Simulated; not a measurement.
# I2O4Y2Pb2, PBE: a self-consistent calculation at fixed positions

Program: an electronic-structure code (development build), plane waves with its own PAW datasets. The cell is a known structure type with other elements put in, then strained and with its atoms displaced. It was generated, and needn't be a real material.

## Input

Lengths are in Å, energies in eV and positions fractional. Keys for the starting density, mixing and convergence are left out.

```yaml
crystal:
  lattice:
    - [5.90246, 0.008411, -0.010412]
    - [2.941537, -6.839908, -0.032448]
    - [0.01017, -0.023092, -5.841421]
  atoms:
    - { symbol: I, position: [0.71929, 0.49577, 0.751126] }
    - { symbol: I, position: [0.273618, 0.486945, 0.264111] }
    - { symbol: O, position: [0.233062, 0.998081, 0.00512] }
    - { symbol: O, position: [0.768599, 0.980742, 0.488345] }
    - { symbol: O, position: [0.767843, 0.0044, 0.991824] }
    - { symbol: O, position: [0.257659, 0.006872, 0.499432] }
    - { symbol: "Y", position: [0.397805, 0.202153, 0.750454] }
    - { symbol: "Y", position: [0.570387, 0.824516, 0.233612] }
    - { symbol: Pb, position: [0.047519, 0.880961, 0.773823] }
    - { symbol: Pb, position: [0.94529, 0.145367, 0.239003] }
kpoints:
  mp_grid: { grid: [4, 3, 3], shift: [0.5, 0.0, 0.5] }
magnetization:
  spin_polarized: false
scf:
  occupations: { method: fermi_dirac }
  lower_state_search: "off"
hamiltonian:
  pseudopotentials: { kind: paw }
  xc: pbe
basis:
  ecutwfc: 420
```

## Result

- Free energy: -48812.7462 eV per cell, -4881.2746 eV per atom (its zero depends on the PAW datasets)
- Energy extrapolated to zero smearing: -48812.7460 eV per cell
- Valence electrons: 108
- k-points at the start of the run: 18
- Spin: not polarised

Electrons near each atom are the smooth valence density's integral over a sphere (radii in Å: I 1.40, O 0.95, Y 1.40, Pb 1.40). The spheres may overlap, only waves up to 11 Å⁻¹ are summed, and the values aren't ionic charges.

| Atom | Electrons |
|---|---|
| I 1 | 15.10 |
| I 2 | 15.10 |
| O 3 | 5.73 |
| O 4 | 5.59 |
| O 5 | 5.72 |
| O 6 | 5.61 |
| Y 7 | 8.58 |
| Y 8 | 8.67 |
| Pb 9 | 12.29 |
| Pb 10 | 12.11 |

Long-wave Fourier components of the smooth valence density, as its integral over the cell times exp(-iG·r), in electrons:

| h k l | d, Å | Re | Im |
|---|---|---|---|
| 0 1 0 | 6.844 | 15.8 | -3.17 |
| 0 0 1 | 5.841 | 2.07 | -0.34 |
| 1 0 0 | 5.426 | 3.95 | -1.06 |
| 1 1 0 | 5.414 | 11.3 | -1.01 |
| 0 1 1 | 4.460 | 0.51 | 0.34 |
| 0 1 -1 | 4.426 | 5.23 | 1.05 |
| 1 1 1 | 3.983 | 10.2 | 0.89 |
| 1 0 1 | 3.975 | -9.37 | 1.44 |
| 1 0 -1 | 3.975 | 13.8 | 1.17 |
| 1 1 -1 | 3.958 | -4.09 | -3.64 |
| 1 -1 0 | 3.615 | 15.2 | 0.78 |
| 1 2 0 | 3.605 | 4.22 | -1.11 |
| 0 2 0 | 3.422 | 31.6 | 4.82 |
| 1 -1 -1 | 3.080 | -44.3 | -3.40 |

This state isn't known to be the ground state.
